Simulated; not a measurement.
# CoAl, PBE: a self-consistent calculation at fixed positions

Program: an electronic-structure code (development build), plane waves with its own PAW datasets. The cell is a known structure type with other elements put in, at an estimated volume. It was generated, and needn't be a real material.

## Input

Lengths are in Å, energies in eV and positions fractional. Keys for the starting density, mixing and convergence are left out.

```yaml
crystal:
  lattice:
    - [2.849976, 0.0, 0.0]
    - [0.0, 2.849976, 0.0]
    - [0.0, 0.0, 2.849976]
  atoms:
    - { symbol: Co, position: [0.5, 0.5, 0.5] }
    - { symbol: Al, position: [0.0, 0.0, 0.0] }
kpoints:
  mp_grid: { grid: [6, 6, 6], shift: [0.0, 0.0, 0.0] }
magnetization:
  spin_polarized: false
scf:
  occupations: { method: fermi_dirac }
  lower_state_search: "off"
hamiltonian:
  pseudopotentials: { kind: paw }
  xc: pbe
basis:
  ecutwfc: 420
```

## Result

- Free energy: -5664.8517 eV per cell, -2832.4258 eV per atom (its zero depends on the PAW datasets)
- Energy extrapolated to zero smearing: -5664.8339 eV per cell
- Valence electrons: 20
- k-points at the start of the run: 20
- Spin: not polarised

Electrons near each atom are the smooth valence density's integral over a sphere (radii in Å: Co 1.39, Al 1.40). The spheres may overlap, only waves up to 11 Å⁻¹ are summed, and the values aren't ionic charges.

| Atom | Electrons |
|---|---|
| Co 1 | 16.98 |
| Al 2 | 2.73 |

Long-wave Fourier components of the smooth valence density, as its integral over the cell times exp(-iG·r), in electrons:

| h k l | d, Å | Re | Im |
|---|---|---|---|
| 0 0 1 | 2.850 | -11.9 | 0.00 |
| 0 1 0 | 2.850 | -11.9 | 0.00 |
| 1 0 0 | 2.850 | -11.9 | 0.00 |
| 0 1 1 | 2.015 | 9.47 | 0.00 |
| 0 1 -1 | 2.015 | 9.47 | 0.00 |
| 1 0 1 | 2.015 | 9.47 | 0.00 |
| 1 0 -1 | 2.015 | 9.47 | 0.00 |
| 1 1 0 | 2.015 | 9.47 | 0.00 |
| 1 -1 0 | 2.015 | 9.47 | 0.00 |
| 1 1 1 | 1.645 | -8.06 | 0.00 |
| 1 1 -1 | 1.645 | -8.06 | 0.00 |
| 1 -1 1 | 1.645 | -8.06 | 0.00 |
| 1 -1 -1 | 1.645 | -8.06 | 0.00 |
| 0 0 2 | 1.425 | 6.49 | 0.00 |

This state isn't known to be the ground state.
